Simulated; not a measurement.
# NiMn3N, HSE06: a self-consistent calculation at fixed positions

Program: an electronic-structure code (development build), plane waves with its own PAW datasets. The cell is strained, with displaced atoms. It was generated, and needn't be a real material.

## Input

Lengths are in Å, energies in eV and positions fractional. Keys for the starting density, mixing and convergence are left out.

```yaml
crystal:
  lattice:
    - [3.828861, 0.012935, 0.032197]
    - [0.012935, 3.842924, 0.031056]
    - [0.032197, 0.031056, 3.856837]
  atoms:
    - { symbol: Ni, position: [0.980419, 0.01827, 0.916304], spin: 2.0 }
    - { symbol: Mn, position: [0.981648, 0.480148, 0.51969], spin: 4.5 }
    - { symbol: Mn, position: [0.447047, 0.043044, 0.476507], spin: 4.5 }
    - { symbol: Mn, position: [0.500222, 0.60113, 0.011777], spin: 4.5 }
    - { symbol: "N", position: [0.560833, 0.466478, 0.49507], spin: 0.0 }
kpoints:
  mp_grid: { grid: [5, 5, 5], shift: [0, 0, 0] }
magnetization:
  spin_polarized: true
scf:
  occupations: { method: fermi_dirac, width: 0.0464 }
hamiltonian:
  pseudopotentials: { kind: paw }
  xc: hse06
basis:
  ecutwfc: 420
```

## Result

- Free energy: -17914.0922 eV per cell, -3582.8184 eV per atom (its zero depends on the PAW datasets)
- Energy extrapolated to zero smearing: -17914.0866 eV per cell
- Valence electrons: 68
- k-points at the start of the run: 63
- Spin: collinear
- Total spin moment of the cell: about 4.4 μB

Electrons near each atom are the smooth valence density's integral over a sphere (radii in Å: Ni 1.38, Mn 1.40, N 1.02). The spheres may overlap, only waves up to 11 Å⁻¹ are summed, and the values aren't ionic charges. The spin moments are the program's own, from other spheres that don't overlap.

| Atom | Electrons | Spin moment, μB |
|---|---|---|
| Ni 1 | 17.86 | 0.55 |
| Mn 2 | 15.56 | 2.69 |
| Mn 3 | 15.30 | -2.82 |
| Mn 4 | 14.78 | 3.48 |
| N 5 | 5.59 | -0.04 |

Long-wave Fourier components of the smooth valence density, as the integral over the cell of the density times exp(-iG·r), in electrons:

| h k l | d, Å | Re | Im |
|---|---|---|---|
| 0 0 1 | 3.856 | -2.45 | 6.37 |
| 0 1 0 | 3.842 | 1.41 | -0.20 |
| 1 0 0 | 3.828 | 0.22 | 0.85 |
| 0 1 1 | 2.744 | 7.71 | 13.7 |
| 1 0 1 | 2.740 | 2.50 | 12.1 |
| 1 1 0 | 2.721 | 4.73 | -9.18 |
| 1 -1 0 | 2.703 | 5.31 | 1.53 |
| 0 1 -1 | 2.700 | 5.80 | 4.33 |
| 1 0 -1 | 2.694 | 5.19 | -7.65 |
| 1 1 1 | 2.248 | 30.2 | 3.46 |
| 1 -1 1 | 2.214 | 27.3 | 18.1 |
| 1 -1 -1 | 2.213 | 30.7 | 8.21 |
| 1 1 -1 | 2.199 | 30.2 | -7.25 |
| 0 0 2 | 1.928 | 28.1 | 8.26 |

This state isn't known to be the ground state.
